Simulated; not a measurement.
# AgBiSe2, r2SCAN: a self-consistent calculation at fixed positions

Program: an electronic-structure code (development build), plane waves with its own PAW datasets. The cell is strained, with displaced atoms. It was generated, and needn't be a real material.

## Input

Lengths are in Å, energies in eV and positions fractional. Keys for the starting density, mixing and convergence are left out.

```yaml
crystal:
  lattice:
    - [1.240798, -3.996169, 5.7e-05]
    - [6.4e-05, 2.190795, -3.565041]
    - [5.814255, 3.996178, -0.000179]
  atoms:
    - { symbol: Ag, position: [0.986972, 0.984472, 0.980348] }
    - { symbol: Bi, position: [0.522927, 0.465241, 0.485342] }
    - { symbol: Se, position: [0.186208, 0.678209, 0.781362] }
    - { symbol: Se, position: [0.737366, 0.190297, 0.231692] }
kpoints:
  mp_grid: { grid: [5, 5, 3], shift: [0.0, 0.0, 0.5] }
magnetization:
  spin_polarized: false
scf:
  occupations: { method: fermi_dirac }
  lower_state_search: "off"
hamiltonian:
  pseudopotentials: { kind: paw }
  xc: r2scan
basis:
  ecutwfc: 500
```

## Result

- Free energy: -30972.3130 eV per cell, -7743.0782 eV per atom (its zero depends on the PAW datasets)
- Energy extrapolated to zero smearing: -30972.3104 eV per cell
- Valence electrons: 66
- k-points at the start of the run: 38
- Spin: not polarised

Electrons near each atom are the smooth valence density's integral over a sphere (radii in Å: Ag 1.40, Bi 1.40, Se 1.40). The spheres may overlap, only waves up to 11 Å⁻¹ are summed, and the values aren't ionic charges.

| Atom | Electrons |
|---|---|
| Ag 1 | 17.97 |
| Bi 2 | 12.61 |
| Se 3 | 15.04 |
| Se 4 | 15.00 |

Long-wave Fourier components of the smooth valence density, as the integral over the cell of the density times exp(-iG·r), in electrons:

| h k l | d, Å | Re | Im |
|---|---|---|---|
| 0 0 1 | 6.628 | 9.03 | 0.81 |
| 1 -1 -1 | 3.565 | -0.88 | 2.92 |
| 1 0 0 | 3.565 | 8.71 | 3.33 |
| 0 1 0 | 3.565 | 4.23 | -1.01 |
| 0 1 1 | 3.405 | 0.05 | -2.79 |
| 1 -1 0 | 3.405 | -0.99 | 0.67 |
| 1 0 -1 | 3.405 | 0.85 | -8.86 |
| 0 0 2 | 3.314 | -0.42 | 6.72 |
| 1 -1 -2 | 2.928 | 37.9 | -8.98 |
| 1 0 1 | 2.928 | 40.8 | 6.40 |
| 0 1 -1 | 2.928 | 38.9 | 9.87 |
| 0 1 2 | 2.679 | -0.53 | -0.57 |
| 1 0 -2 | 2.679 | -3.73 | -2.60 |
| 1 -1 1 | 2.679 | 4.28 | 3.22 |

This state isn't known to be the ground state.
